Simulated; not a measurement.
# Pb2Ti2O6, r2SCAN +U: a self-consistent calculation at fixed positions

Program: an electronic-structure code (development build), plane waves with its own PAW datasets. The cell matches entry 2107521 of the Crystallography Open Database, at 1.007 times its volume per atom.

## Input

Lengths are in Å, energies in eV and positions fractional. Keys for the starting density, mixing and convergence are left out.

```yaml
crystal:
  lattice:
    - [3.90793038, 0.0, 4.1591917]
    - [0.0, 3.90793038, 0.0]
    - [3.90793038, 0.0, -4.1591917]
  atoms:
    - { symbol: Pb, position: [0.0, 0.0, 0.0] }
    - { symbol: Pb, position: [0.5, 0.0, 0.5] }
    - { symbol: Ti, position: [0.0191, 0.5, 0.4809] }
    - { symbol: Ti, position: [0.5191, 0.5, 0.9809] }
    - { symbol: O, position: [0.3065, 0.5, 0.1935] }
    - { symbol: O, position: [0.8065, 0.5, 0.6935] }
    - { symbol: O, position: [0.0575, 0.0, 0.4425] }
    - { symbol: O, position: [0.5575, 0.0, 0.9425] }
    - { symbol: O, position: [0.3075, 0.5, 0.6925] }
    - { symbol: O, position: [0.8075, 0.5, 0.1925] }
kpoints:
  mp_grid: { grid: [3, 5, 3], shift: [0.5, 0.5, 0.5] }
magnetization:
  spin_polarized: true
scf:
  occupations: { method: fermi_dirac }
hamiltonian:
  pseudopotentials: { kind: paw }
  xc: r2scan
  hubbard: { projectors: atomic, sites: [{ species: Ti, l: d, u_eff: 1.42 }] }
basis:
  ecutwfc: 500
```

## Result

- Free energy: -32268.5392 eV per cell, -3226.8539 eV per atom (its zero depends on the PAW datasets)
- Energy extrapolated to zero smearing: -32268.5392 eV per cell
- Valence electrons: 88
- k-points at the start of the run: 12
- Spin: collinear, with every site's spin moment under 0.01 μB

Electrons near each atom are the smooth valence density's integral over a sphere (radii in Å: Pb 1.40, Ti 1.40, O 0.95). The spheres may overlap, only waves up to 11 Å⁻¹ are summed, and the values aren't ionic charges.

| Atom | Electrons |
|---|---|
| Pb 1 | 11.82 |
| Pb 2 | 11.82 |
| Ti 3 | 11.96 |
| Ti 4 | 11.96 |
| O 5 | 5.73 |
| O 6 | 5.73 |
| O 7 | 5.75 |
| O 8 | 5.75 |
| O 9 | 5.75 |
| O 10 | 5.75 |

Long-wave Fourier components of the smooth valence density, as its integral over the cell times exp(-iG·r), in electrons:

| h k l | d, Å | Re | Im |
|---|---|---|---|
| 1 0 -1 | 4.159 | -5.52 | 11.1 |
| 0 1 0 | 3.908 | -8.62 | 0.00 |
| 1 0 1 | 3.908 | -8.62 | 0.00 |
| 0 0 2 | 2.848 | 20.8 | -2.42 |
| 1 1 -1 | 2.848 | 20.8 | 2.42 |
| 1 -1 -1 | 2.848 | 20.8 | 2.42 |
| 2 0 0 | 2.848 | 20.8 | 2.42 |
| 1 1 1 | 2.763 | 18.4 | 0.00 |
| 1 -1 1 | 2.763 | 18.4 | 0.00 |
| 0 1 2 | 2.302 | 16.3 | 11.8 |
| 0 1 -2 | 2.302 | 16.3 | -11.8 |
| 2 1 0 | 2.302 | 16.3 | -11.8 |
| 2 -1 0 | 2.302 | 16.3 | -11.8 |
| 2 0 -2 | 2.080 | 20.6 | -23.9 |

This state isn't known to be the ground state.
